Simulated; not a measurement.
# Ca2Te2, r2SCAN: a self-consistent calculation at fixed positions

Program: an electronic-structure code (development build), plane waves with its own PAW datasets. The cell is a known structure type with other elements put in, at an estimated volume. It was generated, and needn't be a real material.

## Input

Lengths are in Å, energies in eV and positions fractional. Keys for the starting density, mixing and convergence are left out.

```yaml
crystal:
  lattice:
    - [4.79404, 0.0, 0.0]
    - [-2.39702, 4.151765, 0.0]
    - [0.0, 0.0, 7.808794]
  atoms:
    - { symbol: Ca, position: [0.3333, 0.6667, 0.0] }
    - { symbol: Ca, position: [0.6666, 0.3333, 0.5] }
    - { symbol: Te, position: [0.3333, 0.6667, 0.37] }
    - { symbol: Te, position: [0.6666, 0.3333, 0.87] }
kpoints:
  mp_grid: { grid: [4, 4, 3], shift: [0.0, 0.0, 0.0] }
magnetization:
  spin_polarized: false
scf:
  occupations: { method: fermi_dirac }
  lower_state_search: "off"
hamiltonian:
  pseudopotentials: { kind: paw }
  xc: r2scan
basis:
  ecutwfc: 500
```

## Result

- Free energy: -17639.3224 eV per cell, -4409.8306 eV per atom (its zero depends on the PAW datasets)
- Energy extrapolated to zero smearing: -17639.3224 eV per cell
- Valence electrons: 52
- k-points at the start of the run: 14
- Spin: not polarised

Electrons near each atom are the smooth valence density's integral over a sphere (radii in Å: Ca 1.40, Te 1.40). The spheres may overlap, only waves up to 11 Å⁻¹ are summed, and the values aren't ionic charges.

| Atom | Electrons |
|---|---|
| Ca 1 | 8.47 |
| Ca 2 | 8.47 |
| Te 3 | 14.34 |
| Te 4 | 14.34 |

Long-wave Fourier components of the smooth valence density, as the integral over the cell of the density times exp(-iG·r), in electrons:

| h k l | d, Å | Re | Im |
|---|---|---|---|
| 0 1 0 | 4.152 | -18.9 | 0.00 |
| 1 0 0 | 4.152 | -19.0 | -0.01 |
| 1 -1 0 | 4.152 | -19.0 | -0.01 |
| 0 0 2 | 3.904 | 11.9 | 23.1 |
| 0 1 1 | 3.666 | 14.0 | -1.97 |
| 0 1 -1 | 3.666 | -14.0 | -1.97 |
| 1 0 1 | 3.666 | -14.0 | 1.97 |
| 1 0 -1 | 3.666 | 14.0 | 1.98 |
| 1 -1 1 | 3.666 | 14.0 | -1.97 |
| 1 -1 -1 | 3.666 | -14.0 | -1.98 |
| 0 1 2 | 2.844 | -4.86 | -8.89 |
| 0 1 -2 | 2.844 | -4.86 | 8.89 |
| 1 0 2 | 2.844 | -4.86 | -8.89 |
| 1 0 -2 | 2.844 | -4.87 | 8.89 |

This state isn't known to be the ground state.
